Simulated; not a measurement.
# Ti2Cr2F10, LDA: a self-consistent calculation at fixed positions

Program: an electronic-structure code (development build), plane waves with its own PAW datasets. The cell is a known structure type with other elements put in, then strained and with its atoms displaced. It was generated, and needn't be a real material.

## Input

Lengths are in Å, energies in eV and positions fractional. Keys for the starting density, mixing and convergence are left out.

```yaml
crystal:
  lattice:
    - [4.436757, 3.247925, 0.005983]
    - [4.439175, -3.251225, -0.000625]
    - [3.275935, -0.008219, -6.885322]
  atoms:
    - { symbol: Ti, position: [0.547373, 0.444114, 0.77616] }
    - { symbol: Ti, position: [0.448551, 0.54769, 0.241426] }
    - { symbol: Cr, position: [0.977257, 0.052733, 0.999163] }
    - { symbol: Cr, position: [0.938908, 0.001333, 0.51916] }
    - { symbol: F, position: [0.913739, 0.090078, 0.767272] }
    - { symbol: F, position: [0.087464, 0.924687, 0.250684] }
    - { symbol: F, position: [0.703106, 0.342423, 0.002047] }
    - { symbol: F, position: [0.722375, 0.264091, 0.457164] }
    - { symbol: F, position: [0.261506, 0.706267, 0.972286] }
    - { symbol: F, position: [0.282658, 0.669267, 0.541681] }
    - { symbol: F, position: [0.781552, 0.784896, 0.154339] }
    - { symbol: F, position: [0.217028, 0.306824, 0.35206] }
    - { symbol: F, position: [0.308754, 0.179184, 0.865274] }
    - { symbol: F, position: [0.807543, 0.698157, 0.614924] }
kpoints:
  mp_grid: { grid: [4, 4, 3], shift: [0.0, 0.0, 0.5] }
magnetization:
  spin_polarized: false
scf:
  occupations: { method: fermi_dirac }
  lower_state_search: "off"
hamiltonian:
  pseudopotentials: { kind: paw }
  xc: lda
basis:
  ecutwfc: 420
```

## Result

- Free energy: -19486.0456 eV per cell, -1391.8604 eV per atom (its zero depends on the PAW datasets)
- Energy extrapolated to zero smearing: -19485.5842 eV per cell
- Valence electrons: 122
- k-points at the start of the run: 26
- Spin: not polarised

Electrons near each atom are the smooth valence density's integral over a sphere (radii in Å: Ti 1.40, Cr 1.40, F 0.96). The spheres may overlap, only waves up to 11 Å⁻¹ are summed, and the values aren't ionic charges.

| Atom | Electrons |
|---|---|
| Ti 1 | 10.78 |
| Ti 2 | 10.65 |
| Cr 3 | 14.32 |
| Cr 4 | 14.66 |
| F 5 | 6.73 |
| F 6 | 6.67 |
| F 7 | 6.75 |
| F 8 | 6.82 |
| F 9 | 6.65 |
| F 10 | 6.63 |
| F 11 | 6.67 |
| F 12 | 6.66 |
| F 13 | 6.68 |
| F 14 | 6.71 |

Long-wave Fourier components of the smooth valence density, as the integral over the cell of the density times exp(-iG·r), in electrons:

| h k l | d, Å | Re | Im |
|---|---|---|---|
| 0 0 1 | 6.887 | 2.59 | 0.95 |
| 1 0 0 | 5.049 | 13.2 | 5.38 |
| 0 1 0 | 5.048 | 6.79 | -4.17 |
| 0 1 1 | 4.730 | 10.6 | -2.44 |
| 1 0 1 | 4.722 | -11.4 | -4.39 |
| 1 1 1 | 4.376 | 5.99 | -5.51 |
| 1 1 0 | 4.009 | 49.6 | 7.08 |
| 1 0 -1 | 3.633 | 3.32 | -1.85 |
| 0 1 -1 | 3.628 | -5.79 | -5.39 |
| 0 0 2 | 3.444 | 10.5 | 2.79 |
| 1 1 2 | 3.442 | 19.4 | 4.41 |
| 0 1 2 | 3.292 | 41.2 | -2.74 |
| 1 0 2 | 3.285 | 35.7 | -0.31 |
| 1 -1 0 | 3.250 | 35.4 | 3.56 |

This state isn't known to be the ground state. Spin polarisation was switched off, and a magnetic state may lie much lower.
